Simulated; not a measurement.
# Sn2Te4Ni4, PBEsol: a self-consistent calculation at fixed positions

Program: an electronic-structure code (development build), plane waves with its own PAW datasets. The cell is a known structure type with other elements put in, at an estimated volume. It was generated, and needn't be a real material.

## Input

Lengths are in Å, energies in eV and positions fractional. Keys for the starting density, mixing and convergence are left out.

```yaml
crystal:
  lattice:
    - [3.849822, 0.0, 0.0]
    - [-1.924911, 3.334046, 0.0]
    - [0.0, 0.0, 15.420987]
  atoms:
    - { symbol: Sn, position: [0.3333, 0.6667, 0.25] }
    - { symbol: Sn, position: [0.6666, 0.3333, 0.75] }
    - { symbol: Te, position: [0.3333, 0.6667, 0.58729] }
    - { symbol: Te, position: [0.6666, 0.3333, 0.08729] }
    - { symbol: Te, position: [0.3333, 0.6667, 0.91271] }
    - { symbol: Te, position: [0.6667, 0.3334, 0.41271] }
    - { symbol: Ni, position: [0.0, 0.0, 0.1658] }
    - { symbol: Ni, position: [0.0, 0.0, 0.6658] }
    - { symbol: Ni, position: [0.0, 0.0, 0.3342] }
    - { symbol: Ni, position: [0.0, 0.0, 0.8342] }
kpoints:
  mp_grid: { grid: [5, 5, 2], shift: [0.0, 0.0, 0.5] }
magnetization:
  spin_polarized: false
scf:
  occupations: { method: fermi_dirac }
  lower_state_search: "off"
hamiltonian:
  pseudopotentials: { kind: paw }
  xc: pbesol
basis:
  ecutwfc: 420
```

## Result

- Free energy: -62728.7145 eV per cell, -6272.8714 eV per atom (its zero depends on the PAW datasets)
- Energy extrapolated to zero smearing: -62728.6437 eV per cell
- Valence electrons: 164
- k-points at the start of the run: 25
- Spin: not polarised

Electrons near each atom are the smooth valence density's integral over a sphere (radii in Å: Sn 1.40, Te 1.40, Ni 1.38). The spheres may overlap, only waves up to 11 Å⁻¹ are summed, and the values aren't ionic charges.

| Atom | Electrons |
|---|---|
| Sn 1 | 12.47 |
| Sn 2 | 12.47 |
| Te 3 | 14.15 |
| Te 4 | 14.15 |
| Te 5 | 14.15 |
| Te 6 | 14.15 |
| Ni 7 | 17.99 |
| Ni 8 | 17.99 |
| Ni 9 | 17.99 |
| Ni 10 | 17.99 |

Long-wave Fourier components of the smooth valence density, as its integral over the cell times exp(-iG·r), in electrons:

| h k l | d, Å | Re | Im |
|---|---|---|---|
| 0 0 2 | 7.710 | -32.5 | 0.00 |
| 0 0 4 | 3.855 | -37.9 | 0.00 |
| 0 1 0 | 3.334 | 28.0 | 0.00 |
| 1 0 0 | 3.334 | 28.0 | -0.01 |
| 1 -1 0 | 3.334 | 28.0 | -0.01 |
| 0 1 1 | 3.259 | -3.03 | 0.00 |
| 0 1 -1 | 3.259 | 3.04 | -0.01 |
| 1 0 1 | 3.259 | 3.04 | 0.00 |
| 1 0 -1 | 3.259 | -3.05 | 0.00 |
| 1 -1 1 | 3.259 | -3.04 | 0.00 |
| 1 -1 -1 | 3.259 | 3.04 | 0.00 |
| 0 1 2 | 3.060 | -27.4 | 0.00 |
| 0 1 -2 | 3.060 | -27.4 | 0.01 |
| 1 0 2 | 3.060 | -27.4 | 0.01 |

This state isn't known to be the ground state.
